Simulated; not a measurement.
# Te4Cl4Zn6, a composed functional: a self-consistent calculation at fixed positions

Program: an electronic-structure code (development build), plane waves with its own PAW datasets. The cell is a known structure type with other elements put in, then strained and with its atoms displaced. It was generated, and needn't be a real material.

## Input

Lengths are in Å, energies in eV and positions fractional. Keys for the starting density, mixing and convergence are left out.

```yaml
crystal:
  lattice:
    - [-4.434226, 4.448366, 4.389589]
    - [4.338892, -4.421836, 4.267724]
    - [4.514491, 4.502101, -4.363058]
  atoms:
    - { symbol: Te, position: [0.551511, 0.552976, 0.522192] }
    - { symbol: Te, position: [0.491293, 0.012158, 0.926568] }
    - { symbol: Te, position: [0.963102, 0.492096, 0.994798] }
    - { symbol: Te, position: [0.011156, 0.958705, 0.518971] }
    - { symbol: Cl, position: [0.036189, 0.045491, 0.030914] }
    - { symbol: Cl, position: [0.490489, 0.990284, 0.454305] }
    - { symbol: Cl, position: [0.45593, 0.509202, 0.019973] }
    - { symbol: Cl, position: [0.018603, 0.486712, 0.505455] }
    - { symbol: Zn, position: [0.246916, 0.54768, 0.323661] }
    - { symbol: Zn, position: [0.721448, 0.934137, 0.162888] }
    - { symbol: Zn, position: [0.317299, 0.262264, 0.572319] }
    - { symbol: Zn, position: [0.193844, 0.746308, 0.941671] }
    - { symbol: Zn, position: [0.563118, 0.296114, 0.245346] }
    - { symbol: Zn, position: [0.949955, 0.185873, 0.748852] }
kpoints:
  mp_grid: { grid: [3, 3, 3], shift: [0.5, 0.0, 0.0] }
magnetization:
  spin_polarized: false
scf:
  occupations: { method: gaussian, width: 0.065 }
  lower_state_search: "off"
hamiltonian:
  pseudopotentials: { kind: paw }
  xc:
    exchange: { pbe: { weight: 1.0, kappa: 0.624, mu: 0.257 } }
    correlation: pbe
basis:
  ecutwfc: 420
```

## Result

- Free energy: -52359.0823 eV per cell, -3739.9345 eV per atom (its zero depends on the PAW datasets)
- Energy extrapolated to zero smearing: -52359.0823 eV per cell
- Valence electrons: 164
- k-points at the start of the run: 14
- Spin: not polarised

Electrons near each atom are the smooth valence density's integral over a sphere (radii in Å: Te 1.40, Cl 1.28, Zn 1.40). The spheres may overlap, only waves up to 11 Å⁻¹ are summed, and the values aren't ionic charges.

| Atom | Electrons |
|---|---|
| Te 1 | 14.34 |
| Te 2 | 14.28 |
| Te 3 | 14.33 |
| Te 4 | 14.27 |
| Cl 5 | 6.17 |
| Cl 6 | 6.16 |
| Cl 7 | 6.17 |
| Cl 8 | 6.18 |
| Zn 9 | 11.33 |
| Zn 10 | 11.01 |
| Zn 11 | 11.17 |
| Zn 12 | 11.25 |
| Zn 13 | 11.28 |
| Zn 14 | 11.39 |

Long-wave Fourier components of the smooth valence density, as its integral over the cell times exp(-iG·r), in electrons:

| h k l | d, Å | Re | Im |
|---|---|---|---|
| 0 0 1 | 6.351 | 0.31 | -3.52 |
| 1 0 -1 | 6.257 | -1.13 | -9.69 |
| 1 0 0 | 6.241 | -1.69 | -10.9 |
| 1 -1 0 | 6.237 | -1.70 | 8.49 |
| 0 1 -1 | 6.202 | 1.94 | -1.28 |
| 0 1 0 | 6.122 | -0.33 | -7.86 |
| 1 -1 1 | 4.475 | -40.2 | 2.04 |
| 1 -1 -1 | 4.425 | -42.1 | 1.11 |
| 1 1 -1 | 4.328 | -39.4 | 1.66 |
| 0 1 -2 | 3.654 | 6.03 | 22.7 |
| 1 0 -2 | 3.651 | -9.70 | -10.8 |
| 1 0 1 | 3.642 | 11.6 | 20.8 |
| 2 -1 0 | 3.626 | -8.85 | 16.2 |
| 2 -1 -1 | 3.615 | -8.94 | 14.0 |

This state isn't known to be the ground state.
